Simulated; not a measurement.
# NSi, PBE: a self-consistent calculation at fixed positions

Program: an electronic-structure code (development build), plane waves with its own PAW datasets. The cell is a known structure type with other elements put in, at an estimated volume, with no exact symmetry. It was generated, and needn't be a real material.

## Input

Lengths are in Å, energies in eV and positions fractional. Keys for the starting density, mixing and convergence are left out.

```yaml
crystal:
  lattice:
    - [-0.07073093, 2.07268293, 2.03944696]
    - [2.03018106, -0.02274431, 1.99146033]
    - [1.97942534, 1.97394059, 0.02801141]
  atoms:
    - { symbol: "N", position: [0.484062, 0.514263, 0.499254] }
    - { symbol: Si, position: [0.00753, 0.995761, 0.993142] }
kpoints:
  mp_grid: { grid: [7, 8, 8], shift: [0.5, 0.0, 0.5] }
magnetization:
  spin_polarized: false
scf:
  occupations: { method: cold, width: 0.113 }
hamiltonian:
  pseudopotentials: { kind: paw }
  xc: pbe
basis:
  ecutwfc: 420
```

## Result

- Free energy: -1018.6029 eV per cell, -509.3014 eV per atom (its zero depends on the PAW datasets)
- Energy extrapolated to zero smearing: -1018.6030 eV per cell
- Valence electrons: 9
- k-points at the start of the run: 224
- Spin: not polarised

Electrons near each atom are the smooth valence density's integral over a sphere (radii in Å: N 1.02, Si 1.40). The spheres may overlap, only waves up to 11 Å⁻¹ are summed, and the values aren't ionic charges.

| Atom | Electrons |
|---|---|
| N 1 | 5.14 |
| Si 2 | 4.46 |

Long-wave Fourier components of the smooth valence density, as its integral over the cell times exp(-iG·r), in electrons:

| h k l | d, Å | Re | Im |
|---|---|---|---|
| 1 0 0 | 2.421 | -2.27 | -0.29 |
| 0 1 0 | 2.346 | -2.25 | 0.24 |
| 1 1 1 | 2.313 | -2.27 | -0.03 |
| 0 0 1 | 2.270 | -2.24 | 0.00 |
| 0 1 1 | 2.037 | 2.28 | -0.19 |
| 1 0 1 | 2.031 | 2.26 | 0.24 |
| 1 1 0 | 2.000 | 2.20 | 0.02 |
| 1 -1 0 | 1.483 | 0.82 | 0.21 |
| 2 1 1 | 1.452 | 0.74 | 0.11 |
| 1 0 -1 | 1.433 | 0.69 | 0.10 |
| 1 2 1 | 1.421 | 0.66 | -0.07 |
| 0 1 -1 | 1.399 | 0.61 | -0.07 |
| 1 1 2 | 1.397 | 0.60 | 0.00 |
| 2 0 1 | 1.258 | -0.66 | -0.11 |

This state isn't known to be the ground state.
